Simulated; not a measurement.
# H2Sn2Ga2Ca2, revPBE: a self-consistent calculation at fixed positions

Program: an electronic-structure code (development build), plane waves with its own PAW datasets. The cell is a known structure type with other elements put in, at an estimated volume, with no exact symmetry. It was generated, and needn't be a real material.

## Input

Lengths are in Å, energies in eV and positions fractional. Keys for the starting density, mixing and convergence are left out.

```yaml
crystal:
  lattice:
    - [2.13867632, 3.77689893, -4.87297705]
    - [-2.14055851, 3.7404628, -0.02868416]
    - [2.26989419, 3.77761132, 4.93143479]
  atoms:
    - { symbol: H, position: [0.348829, 0.676281, 0.313871] }
    - { symbol: H, position: [0.853167, 0.675154, 0.817763] }
    - { symbol: Sn, position: [0.447251, 0.32834, 0.896769] }
    - { symbol: Sn, position: [0.948392, 0.336946, 0.393112] }
    - { symbol: Ga, position: [0.025486, 0.659192, 0.639298] }
    - { symbol: Ga, position: [0.53007, 0.662342, 0.153309] }
    - { symbol: Ca, position: [0.001563, 0.996327, 0.000786] }
    - { symbol: Ca, position: [0.502133, 0.999942, 0.510635] }
kpoints:
  mp_grid: { grid: [3, 5, 3], shift: [0.5, 0.0, 0.0] }
magnetization:
  spin_polarized: false
scf:
  occupations: { method: fermi_dirac }
  lower_state_search: "off"
hamiltonian:
  pseudopotentials: { kind: paw }
  xc: revpbe
total_charge: 2
basis:
  ecutwfc: 420
```

## Result

- Free energy: -23325.4913 eV per cell, -2915.6864 eV per atom (its zero depends on the PAW datasets)
- Energy extrapolated to zero smearing: -23325.4040 eV per cell
- Valence electrons: 74
- k-points at the start of the run: 23
- Spin: not polarised

Electrons near each atom are the smooth valence density's integral over a sphere (radii in Å: H 0.66, Sn 1.40, Ga 1.40, Ca 1.40). The spheres may overlap, only waves up to 11 Å⁻¹ are summed, and the values aren't ionic charges.

| Atom | Electrons |
|---|---|
| H 1 | 0.64 |
| H 2 | 0.63 |
| Sn 3 | 12.22 |
| Sn 4 | 12.26 |
| Ga 5 | 12.10 |
| Ga 6 | 12.11 |
| Ca 7 | 8.28 |
| Ca 8 | 8.28 |

Long-wave Fourier components of the smooth valence density, as its integral over the cell times exp(-iG·r), in electrons:

| h k l | d, Å | Re | Im |
|---|---|---|---|
| 0 0 1 | 6.063 | -0.61 | -0.34 |
| 1 0 0 | 5.929 | 0.11 | 0.27 |
| 1 0 -1 | 4.901 | -20.4 | -7.77 |
| 1 1 0 | 3.965 | -1.07 | 0.11 |
| 0 1 1 | 3.925 | 1.36 | 0.25 |
| 1 0 1 | 3.788 | -7.69 | 2.53 |
| 1 1 1 | 3.759 | -6.81 | -1.94 |
| 0 1 0 | 3.733 | -7.97 | 1.95 |
| 0 0 2 | 3.032 | 9.46 | -1.35 |
| 1 0 -2 | 3.026 | 1.04 | -0.79 |
| 1 1 -1 | 3.003 | 40.5 | 7.67 |
| 2 1 0 | 2.983 | 8.44 | 0.52 |
| 0 1 2 | 2.982 | 39.4 | -7.96 |
| 2 0 -1 | 2.975 | -0.12 | 0.21 |

This state isn't known to be the ground state.
